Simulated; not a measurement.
# Fe2F12Rb4Ce2, PBE: a self-consistent calculation at fixed positions

Program: an electronic-structure code (development build), plane waves with its own PAW datasets. The cell is a known structure type with other elements put in, then strained and with its atoms displaced. It was generated, and needn't be a real material.

## Input

Lengths are in Å, energies in eV and positions fractional. Keys for the starting density, mixing and convergence are left out.

```yaml
crystal:
  lattice:
    - [-4.153801, 8.521082, 4.263738]
    - [4.177733, 0.025019, 4.237632]
    - [4.204408, 4.286673, -0.001656]
  atoms:
    - { symbol: Fe, position: [0.993905, 0.005947, 0.980311], spin: 4.0 }
    - { symbol: Fe, position: [0.508571, 0.537219, 0.983091], spin: 4.0 }
    - { symbol: F, position: [0.379425, 0.616802, 0.21873] }
    - { symbol: F, position: [0.878421, 0.079292, 0.24387] }
    - { symbol: F, position: [0.121813, 0.859444, 0.228646] }
    - { symbol: F, position: [0.617746, 0.379521, 0.220936] }
    - { symbol: F, position: [0.110538, 0.860746, 0.774671] }
    - { symbol: F, position: [0.603123, 0.386833, 0.763217] }
    - { symbol: F, position: [0.392289, 0.581981, 0.78514] }
    - { symbol: F, position: [0.873603, 0.120391, 0.770841] }
    - { symbol: F, position: [0.130889, 0.342157, 0.774204] }
    - { symbol: F, position: [0.614398, 0.841532, 0.769588] }
    - { symbol: F, position: [0.398675, 0.147526, 0.243695] }
    - { symbol: F, position: [0.880348, 0.650879, 0.219846] }
    - { symbol: Rb, position: [0.128805, 0.401046, 0.237577] }
    - { symbol: Rb, position: [0.637017, 0.88563, 0.241264] }
    - { symbol: Rb, position: [0.374968, 0.131363, 0.745751] }
    - { symbol: Rb, position: [0.877312, 0.637141, 0.753054] }
    - { symbol: Ce, position: [0.236976, 0.728129, 0.519099], spin: -1.0 }
    - { symbol: Ce, position: [0.745759, 0.239196, 0.526432], spin: -1.0 }
kpoints:
  mp_grid: { grid: [2, 4, 4], shift: [0.0, 0.0, 0.0] }
magnetization:
  spin_polarized: true
scf:
  occupations: { method: fermi_dirac }
hamiltonian:
  pseudopotentials: { kind: paw }
  xc: pbe
total_charge: -2
basis:
  ecutwfc: 420
```

## Result

- Free energy: -44873.0950 eV per cell, -2243.6548 eV per atom (its zero depends on the PAW datasets)
- Energy extrapolated to zero smearing: -44872.8651 eV per cell
- Valence electrons: 178
- k-points at the start of the run: 20
- Spin: collinear
- Total spin moment of the cell: about 2.8 μB

Electrons near each atom are the smooth valence density's integral over a sphere (radii in Å: Fe 1.40, F 0.96, Rb 1.40, Ce 1.40). The spheres may overlap, only waves up to 11 Å⁻¹ are summed, and the values aren't ionic charges. The spin moments are the program's own, from other spheres that don't overlap.

| Atom | Electrons | Spin moment, μB |
|---|---|---|
| Fe 1 | 16.36 | 2.54 |
| Fe 2 | 17.07 | 2.57 |
| F 3 | 6.79 | 0.04 |
| F 4 | 6.77 | 0.03 |
| F 5 | 6.75 | 0.03 |
| F 6 | 6.76 | 0.04 |
| F 7 | 6.79 | 0.03 |
| F 8 | 6.78 | 0.03 |
| F 9 | 6.78 | 0.04 |
| F 10 | 6.81 | 0.04 |
| F 11 | 6.80 | 0.03 |
| F 12 | 6.85 | 0.06 |
| F 13 | 6.73 | 0.02 |
| F 14 | 6.76 | 0.03 |
| Rb 15 | 7.55 | -0.02 |
| Rb 16 | 7.54 | -0.02 |
| Rb 17 | 7.53 | -0.02 |
| Rb 18 | 7.55 | -0.03 |
| Ce 19 | 9.85 | -1.11 |
| Ce 20 | 9.83 | -1.13 |

Long-wave Fourier components of the smooth valence density, as its integral over the cell times exp(-iG·r), in electrons:

| h k l | d, Å | Re | Im |
|---|---|---|---|
| 1 0 0 | 9.764 | -0.89 | 2.00 |
| 1 0 1 | 5.146 | -0.26 | 0.35 |
| 0 1 0 | 5.102 | -1.71 | 4.64 |
| 0 1 1 | 5.071 | 1.24 | 3.18 |
| 0 0 1 | 4.903 | 22.8 | 5.42 |
| 1 1 1 | 4.900 | 21.6 | -0.39 |
| 2 0 0 | 4.882 | 18.8 | -2.05 |
| 1 -1 0 | 4.862 | 20.6 | 3.43 |
| 2 0 1 | 4.267 | 43.1 | 3.26 |
| 1 1 0 | 4.245 | 42.7 | 6.90 |
| 1 -1 -1 | 4.185 | 43.4 | -1.44 |
| 2 1 1 | 3.911 | -4.75 | 4.51 |
| 1 0 -1 | 3.881 | -0.74 | 1.10 |
| 2 -1 0 | 3.858 | -2.56 | 1.53 |

This state isn't known to be the ground state. An open f shell has many self-consistent states, and a run often ends in a higher one.
